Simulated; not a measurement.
# Rb2O6Pt, r2SCAN: a self-consistent calculation at fixed positions

Program: an electronic-structure code (development build), plane waves with its own PAW datasets. The cell is a known structure type with other elements put in, at an estimated volume, with no exact symmetry. It was generated, and needn't be a real material.

## Input

Lengths are in Å, energies in eV and positions fractional. Keys for the starting density, mixing and convergence are left out.

```yaml
crystal:
  lattice:
    - [-0.25471947, 4.22969611, 4.05933742]
    - [4.10510349, -0.2289702, 4.03358917]
    - [4.20640807, 4.30525243, -0.33027478]
  atoms:
    - { symbol: Rb, position: [0.248097, 0.342864, 0.235479] }
    - { symbol: Rb, position: [0.755293, 0.769086, 0.729018] }
    - { symbol: O, position: [0.232091, 0.269161, 0.761598] }
    - { symbol: O, position: [0.744339, 0.776988, 0.255989] }
    - { symbol: O, position: [0.812746, 0.27766, 0.196289] }
    - { symbol: O, position: [0.217126, 0.717432, 0.801429] }
    - { symbol: O, position: [0.271682, 0.713924, 0.23163] }
    - { symbol: O, position: [0.787155, 0.244911, 0.782279] }
    - { symbol: Pt, position: [0.995837, 0.028211, 0.959557] }
kpoints:
  mp_grid: { grid: [4, 4, 4], shift: [0.0, 0.5, 0.5] }
magnetization:
  spin_polarized: false
scf:
  occupations: { method: fermi_dirac, width: 0.0128 }
  lower_state_search: "off"
hamiltonian:
  pseudopotentials: { kind: paw }
  xc: r2scan
basis:
  ecutwfc: 500
```

## Result

- Free energy: -22486.9151 eV per cell, -2498.5461 eV per atom (its zero depends on the PAW datasets)
- Energy extrapolated to zero smearing: -22486.9123 eV per cell
- Valence electrons: 72
- k-points at the start of the run: 32
- Spin: not polarised

Electrons near each atom are the smooth valence density's integral over a sphere (radii in Å: Rb 1.40, O 0.95, Pt 1.40). The spheres may overlap, only waves up to 11 Å⁻¹ are summed, and the values aren't ionic charges.

| Atom | Electrons |
|---|---|
| Rb 1 | 7.56 |
| Rb 2 | 7.48 |
| O 3 | 5.40 |
| O 4 | 5.32 |
| O 5 | 5.37 |
| O 6 | 5.39 |
| O 7 | 5.34 |
| O 8 | 5.69 |
| Pt 9 | 17.44 |

Long-wave Fourier components of the smooth valence density, as its integral over the cell times exp(-iG·r), in electrons:

| h k l | d, Å | Re | Im |
|---|---|---|---|
| 0 0 1 | 5.150 | 19.2 | 3.48 |
| 1 0 0 | 5.028 | 18.7 | -0.02 |
| 0 1 0 | 4.978 | 8.43 | -1.64 |
| 1 1 1 | 4.638 | 18.5 | 0.39 |
| 1 0 1 | 4.371 | 12.1 | 4.11 |
| 0 1 1 | 4.269 | 12.1 | 2.31 |
| 1 1 0 | 4.192 | 11.4 | 1.49 |
| 0 1 -1 | 3.143 | 7.64 | -9.13 |
| 1 0 -1 | 3.128 | 12.0 | -5.20 |
| 1 -1 0 | 3.117 | 9.93 | 10.7 |
| 1 1 2 | 2.995 | 9.97 | 2.70 |
| 2 1 1 | 2.921 | 9.00 | 0.76 |
| 1 2 1 | 2.871 | 7.60 | -1.73 |
| 1 -1 1 | 2.683 | 7.44 | 5.43 |

This state isn't known to be the ground state.
